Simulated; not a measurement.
# CdBr2, r2SCAN: a self-consistent calculation at fixed positions

Program: an electronic-structure code (development build), plane waves with its own PAW datasets. The cell is a known structure type with other elements put in, at an estimated volume. It was generated, and needn't be a real material.

## Input

Lengths are in Å, energies in eV and positions fractional. Keys for the starting density, mixing and convergence are left out.

```yaml
crystal:
  lattice:
    - [4.000124, 0.0, 0.0]
    - [-2.000062, 3.464211, 0.0]
    - [-2.000062, 1.154737, 6.046941]
  atoms:
    - { symbol: Cd, position: [0.0, 0.0, 0.0] }
    - { symbol: Br, position: [0.25, 0.75, 0.75] }
    - { symbol: Br, position: [0.75, 0.25, 0.25] }
kpoints:
  mp_grid: { grid: [5, 5, 3], shift: [0.0, 0.0, 0.0] }
magnetization:
  spin_polarized: false
scf:
  occupations: { method: fermi_dirac }
  lower_state_search: "off"
hamiltonian:
  pseudopotentials: { kind: paw }
  xc: r2scan
basis:
  ecutwfc: 500
```

## Result

- Free energy: -13857.0524 eV per cell, -4619.0175 eV per atom (its zero depends on the PAW datasets)
- Energy extrapolated to zero smearing: -13857.0524 eV per cell
- Valence electrons: 34
- k-points at the start of the run: 24
- Spin: not polarised

Electrons near each atom are the smooth valence density's integral over a sphere (radii in Å: Cd 1.40, Br 1.40). The spheres may overlap, only waves up to 11 Å⁻¹ are summed, and the values aren't ionic charges.

| Atom | Electrons |
|---|---|
| Cd 1 | 18.59 |
| Br 2 | 6.12 |
| Br 3 | 6.12 |

Long-wave Fourier components of the smooth valence density, as its integral over the cell times exp(-iG·r), in electrons:

| h k l | d, Å | Re | Im |
|---|---|---|---|
| 0 0 1 | 6.047 | 17.7 | 0.00 |
| 0 1 0 | 3.403 | 14.4 | 0.00 |
| 1 0 0 | 3.403 | 14.4 | 0.00 |
| 1 -1 -1 | 3.403 | 14.4 | 0.00 |
| 0 1 1 | 3.236 | 7.52 | 0.00 |
| 1 0 -1 | 3.236 | 7.52 | 0.00 |
| 1 -1 0 | 3.236 | 7.52 | 0.00 |
| 0 0 2 | 3.023 | 7.74 | 0.00 |
| 0 1 -1 | 2.753 | 17.5 | 0.00 |
| 1 0 1 | 2.753 | 17.5 | 0.00 |
| 1 -1 -2 | 2.753 | 17.5 | 0.00 |
| 0 1 2 | 2.506 | 11.7 | 0.00 |
| 1 -1 1 | 2.506 | 11.7 | 0.00 |
| 1 0 -2 | 2.506 | 11.7 | 0.00 |

This state isn't known to be the ground state.
